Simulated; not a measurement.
# I2Pd2Cl2, r2SCAN with spin-orbit coupling: a self-consistent calculation at fixed positions

Program: an electronic-structure code (development build), plane waves with its own PAW datasets. The cell is a known structure type with other elements put in, at an estimated volume. It was generated, and needn't be a real material.

## Input

Lengths are in Å, energies in eV and positions fractional. Keys for the starting density, mixing and convergence are left out.

```yaml
crystal:
  lattice:
    - [4.241573, 0.0, 0.0]
    - [0.0, 3.67603, 0.0]
    - [0.0, 0.0, 8.430974]
  atoms:
    - { symbol: I, position: [0.0, 0.5, 0.121] }
    - { symbol: I, position: [0.5, 0.0, 0.879] }
    - { symbol: Pd, position: [0.0, 0.0, 0.97], spin: 1, spin_axis: [1.0, 0.0, 0.0] }
    - { symbol: Pd, position: [0.5, 0.5, 0.03], spin: 1, spin_axis: [1.0, 0.0, 0.0] }
    - { symbol: Cl, position: [0.0, 0.0, 0.345] }
    - { symbol: Cl, position: [0.5, 0.5, 0.655] }
kpoints:
  mp_grid: { grid: [4, 5, 2], shift: [0.0, 0.5, 0.5] }
magnetization:
  noncollinear: true
  spin_orbit: true
scf:
  occupations: { method: gaussian, width: 0.0172 }
hamiltonian:
  pseudopotentials: { kind: paw_fr }
  xc: r2scan
basis:
  ecutwfc: 500
```

## Result

- Free energy: -31143.0818 eV per cell, -5190.5136 eV per atom (its zero depends on the PAW datasets)
- Energy extrapolated to zero smearing: -31143.0813 eV per cell
- Valence electrons: 84
- k-points at the start of the run: 9
- Spin: spinor wavefunctions
- Total spin moment of the cell: about (0.4, 0.0, 0.0) μB

Electrons near each atom are the smooth valence density's integral over a sphere (radii in Å: I 1.40, Pd 1.40, Cl 1.28). The spheres may overlap, only waves up to 11 Å⁻¹ are summed, and the values aren't ionic charges. The spin moments are the program's own, under a smooth weight round each atom that overlaps its neighbours', so an atom can show some of a neighbour's spin and they needn't add up to the total.

| Atom | Electrons | Spin moment (x, y, z), μB |
|---|---|---|
| I 1 | 16.17 | 0.05, 0.00, 0.00 |
| I 2 | 16.17 | 0.05, 0.00, 0.00 |
| Pd 3 | 18.77 | 0.05, 0.00, 0.00 |
| Pd 4 | 18.77 | 0.05, 0.00, 0.00 |
| Cl 5 | 6.24 | 0.05, 0.00, 0.00 |
| Cl 6 | 6.24 | 0.05, 0.00, 0.00 |

Long-wave Fourier components of the smooth valence density, as its integral over the cell times exp(-iG·r), in electrons:

| h k l | d, Å | Re | Im |
|---|---|---|---|
| 0 0 1 | 8.431 | 48.4 | 0.00 |
| 0 0 2 | 4.215 | 24.2 | 0.00 |
| 1 0 1 | 3.789 | 0.00 | -18.8 |
| 1 0 -1 | 3.789 | 0.00 | 18.8 |
| 0 1 1 | 3.370 | 0.00 | 13.0 |
| 0 1 -1 | 3.370 | 0.00 | -13.0 |
| 1 0 2 | 2.990 | 0.00 | -5.10 |
| 1 0 -2 | 2.990 | 0.00 | 5.10 |
| 0 0 3 | 2.810 | 12.7 | 0.00 |
| 1 1 0 | 2.778 | 9.42 | 0.00 |
| 1 -1 0 | 2.778 | 9.42 | 0.00 |
| 0 1 2 | 2.771 | 0.00 | 32.6 |
| 0 1 -2 | 2.771 | 0.00 | -32.6 |
| 1 1 1 | 2.638 | 4.47 | 0.00 |

This state isn't known to be the ground state.
